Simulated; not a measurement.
# O2C2H2, HSE06: a self-consistent calculation at fixed positions

Program: an electronic-structure code (development build), plane waves with its own PAW datasets. The system is an isolated atom, molecule or cluster in a periodic box.

## Input

Lengths are in Å, energies in eV and positions fractional. Keys for the starting density, mixing and convergence are left out.

```yaml
crystal:
  lattice:
    - [10.13197, 0.0, 0.0]
    - [0.0, 8.20786, 0.0]
    - [0.0, 0.0, 10.497691]
  atoms:
    - { symbol: O, position: [0.450258021, 0.56979225, 0.390527807] }
    - { symbol: C, position: [0.443690847, 0.502432358, 0.501084991] }
    - { symbol: C, position: [0.53845631, 0.467514559, 0.585841485] }
    - { symbol: O, position: [0.65149078, 0.455668698, 0.663632214] }
    - { symbol: H, position: [0.40025471, 0.51602457, 0.336367786] }
    - { symbol: H, position: [0.34850922, 0.43020775, 0.52328379] }
kpoints:
  mp_grid: { grid: [1, 1, 1], shift: [0, 0, 0] }
magnetization:
  spin_polarized: false
scf:
  occupations: { method: fixed }
hamiltonian:
  pseudopotentials: { kind: paw }
  xc: hse06
basis:
  ecutwfc: 420
```

## Result

- Free energy: -1662.3171 eV per cell, -277.0528 eV per atom (its zero depends on the PAW datasets)
- Valence electrons: 22
- k-points at the start of the run: 1
- Spin: not polarised

Electrons near each atom are the smooth valence density's integral over a sphere (radii in Å: O 0.95, C 1.06, H 0.66). The spheres may overlap, only waves up to 11 Å⁻¹ are summed, and the values aren't ionic charges.

| Atom | Electrons |
|---|---|
| O 1 | 6.21 |
| C 2 | 5.08 |
| C 3 | 4.23 |
| O 4 | 5.57 |
| H 5 | 1.31 |
| H 6 | 0.79 |

Long-wave Fourier components of the smooth valence density, as its integral over the cell times exp(-iG·r), in electrons:

| h k l | d, Å | Re | Im |
|---|---|---|---|
| 0 0 1 | 10.498 | -16.0 | 2.79 |
| 1 0 0 | 10.132 | -17.5 | 1.54 |
| 0 1 0 | 8.208 | -19.7 | -0.02 |
| 1 0 1 | 7.290 | 7.26 | -0.33 |
| 1 0 -1 | 7.290 | 19.0 | 1.07 |
| 0 1 1 | 6.466 | 17.7 | -2.92 |
| 0 1 -1 | 6.466 | 10.9 | 2.47 |
| 1 1 0 | 6.378 | 17.6 | -2.17 |
| 1 -1 0 | 6.378 | 13.6 | -0.81 |
| 1 1 1 | 5.451 | -10.2 | 1.76 |
| 1 1 -1 | 5.451 | -15.6 | -1.06 |
| 1 -1 1 | 5.451 | -2.68 | -0.71 |
| 1 -1 -1 | 5.451 | -18.5 | -1.06 |
| 0 0 2 | 5.249 | 3.73 | -1.89 |

This state isn't known to be the ground state.
